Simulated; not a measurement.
# Se2Ag2Br4, ωPBEh: a self-consistent calculation at fixed positions

Program: an electronic-structure code (development build), plane waves with its own PAW datasets. The cell is a known structure type with other elements put in, at an estimated volume. It was generated, and needn't be a real material.

## Input

Lengths are in Å, energies in eV and positions fractional. Keys for the starting density, mixing and convergence are left out.

```yaml
crystal:
  lattice:
    - [0.0, 4.415153, 0.0]
    - [9.598788, -2.207576, 0.0]
    - [0.0, 0.0, -5.738725]
  atoms:
    - { symbol: Se, position: [0.583, 0.166, 0.75] }
    - { symbol: Se, position: [0.417, 0.834, 0.25] }
    - { symbol: Ag, position: [0.2, 0.4, 0.25] }
    - { symbol: Ag, position: [0.8, 0.6, 0.75] }
    - { symbol: Br, position: [0.929, 0.858, 0.75] }
    - { symbol: Br, position: [0.071, 0.142, 0.25] }
    - { symbol: Br, position: [0.22, 0.44, 0.75] }
    - { symbol: Br, position: [0.78, 0.56, 0.25] }
kpoints:
  mp_grid: { grid: [3, 1, 2], shift: [0, 0, 0] }
magnetization:
  spin_polarized: false
scf:
  occupations: { method: fermi_dirac }
hamiltonian:
  pseudopotentials: { kind: paw }
  xc: wpbeh
basis:
  ecutwfc: 420
```

## Result

The hybrid ran on the mesh above. Its free energy and density were then corrected to a 4×2×3 mesh, by adding the change that a PBE run showed between the two meshes.

- Free energy: -37256.2056 eV per cell, -4657.0257 eV per atom (its zero depends on the PAW datasets)
- Valence electrons: 98
- k-points at the start of the run: 4
- Spin: not polarised

Electrons near each atom are the smooth valence density's integral over a sphere (radii in Å: Se 1.40, Ag 1.40, Br 1.40). The spheres may overlap, only waves up to 11 Å⁻¹ are summed, and the values aren't ionic charges.

| Atom | Electrons |
|---|---|
| Se 1 | 14.36 |
| Se 2 | 14.36 |
| Ag 3 | 18.01 |
| Ag 4 | 18.01 |
| Br 5 | 5.92 |
| Br 6 | 5.92 |
| Br 7 | 6.03 |
| Br 8 | 6.03 |

Long-wave Fourier components of the smooth valence density, as its integral over the cell times exp(-iG·r), in electrons:

| h k l | d, Å | Re | Im |
|---|---|---|---|
| 0 1 0 | 9.599 | -17.8 | 0.00 |
| 0 1 1 | 4.926 | 0.28 | 0.00 |
| 0 1 -1 | 4.926 | -0.28 | 0.00 |
| 0 2 0 | 4.799 | 1.76 | 0.00 |
| 1 0 0 | 4.303 | -3.05 | 0.00 |
| 1 -1 0 | 4.303 | -3.05 | 0.00 |
| 0 2 1 | 3.682 | 35.3 | 0.00 |
| 0 2 -1 | 3.682 | -35.3 | 0.00 |
| 1 1 0 | 3.634 | -25.5 | 0.00 |
| 1 -2 0 | 3.634 | -25.5 | 0.00 |
| 1 0 1 | 3.443 | -33.9 | 0.00 |
| 1 0 -1 | 3.443 | 33.9 | 0.00 |
| 1 -1 1 | 3.443 | 33.9 | 0.00 |
| 1 -1 -1 | 3.443 | -33.9 | 0.00 |

This state isn't known to be the ground state.
